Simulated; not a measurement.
# Mn2Pt2I2, HSE06: a self-consistent calculation at fixed positions

Program: an electronic-structure code (development build), plane waves with its own PAW datasets. The cell is a known structure type with other elements put in, at an estimated volume. It was generated, and needn't be a real material.

## Input

Lengths are in Å, energies in eV and positions fractional. Keys for the starting density, mixing and convergence are left out.

```yaml
crystal:
  lattice:
    - [3.779333, 0.0, 0.0]
    - [0.0, 3.779333, 0.0]
    - [0.0, 0.0, 8.911269]
  atoms:
    - { symbol: Mn, position: [0.0, 0.5, 0.125], spin: 4.5 }
    - { symbol: Mn, position: [0.5, 0.0, 0.875], spin: 4.5 }
    - { symbol: Pt, position: [0.0, 0.0, 0.0] }
    - { symbol: Pt, position: [0.5, 0.5, 0.0] }
    - { symbol: I, position: [0.0, 0.5, 0.68] }
    - { symbol: I, position: [0.5, 0.0, 0.32] }
kpoints:
  mp_grid: { grid: [3, 3, 1], shift: [0, 0, 0] }
magnetization:
  spin_polarized: true
scf:
  occupations: { method: fermi_dirac }
hamiltonian:
  pseudopotentials: { kind: paw }
  xc: hse06
basis:
  ecutwfc: 420
```

## Result

The hybrid ran on the mesh above. Its free energy and density were then corrected to a 5×5×2 mesh, by adding the change that a PBE run showed between the two meshes.

- Free energy: -47876.1853 eV per cell, -7979.3642 eV per atom (its zero depends on the PAW datasets)
- Valence electrons: 100
- Spin: collinear
- Total spin moment of the cell: about 0.0 μB

Electrons near each atom are the smooth valence density's integral over a sphere (radii in Å: Mn 1.40, Pt 1.40, I 1.40). The spheres may overlap, only waves up to 11 Å⁻¹ are summed, and the values aren't ionic charges. The spin moments are the program's own, from other spheres that don't overlap.

| Atom | Electrons | Spin moment, μB |
|---|---|---|
| Mn 1 | 15.67 | 3.64 |
| Mn 2 | 15.67 | -3.64 |
| Pt 3 | 18.01 | 0.00 |
| Pt 4 | 18.01 | 0.00 |
| I 5 | 15.09 | 0.07 |
| I 6 | 15.09 | -0.07 |

Long-wave Fourier components of the smooth valence density, as its integral over the cell times exp(-iG·r), in electrons:

| h k l | d, Å | Re | Im |
|---|---|---|---|
| 0 0 1 | 8.911 | 40.4 | 0.00 |
| 0 0 2 | 4.456 | 11.7 | 0.00 |
| 0 1 1 | 3.479 | 0.00 | -4.83 |
| 0 1 -1 | 3.479 | 0.00 | 4.83 |
| 1 0 1 | 3.479 | 0.00 | 4.83 |
| 1 0 -1 | 3.479 | 0.00 | -4.83 |
| 0 0 3 | 2.970 | 26.5 | 0.00 |
| 0 1 2 | 2.882 | 0.00 | 35.3 |
| 0 1 -2 | 2.882 | 0.00 | -35.3 |
| 1 0 2 | 2.882 | 0.00 | -35.3 |
| 1 0 -2 | 2.882 | 0.00 | 35.3 |
| 1 1 0 | 2.672 | -17.8 | 0.00 |
| 1 -1 0 | 2.672 | -17.8 | 0.00 |
| 1 1 1 | 2.560 | 12.6 | 0.00 |

This state isn't known to be the ground state.
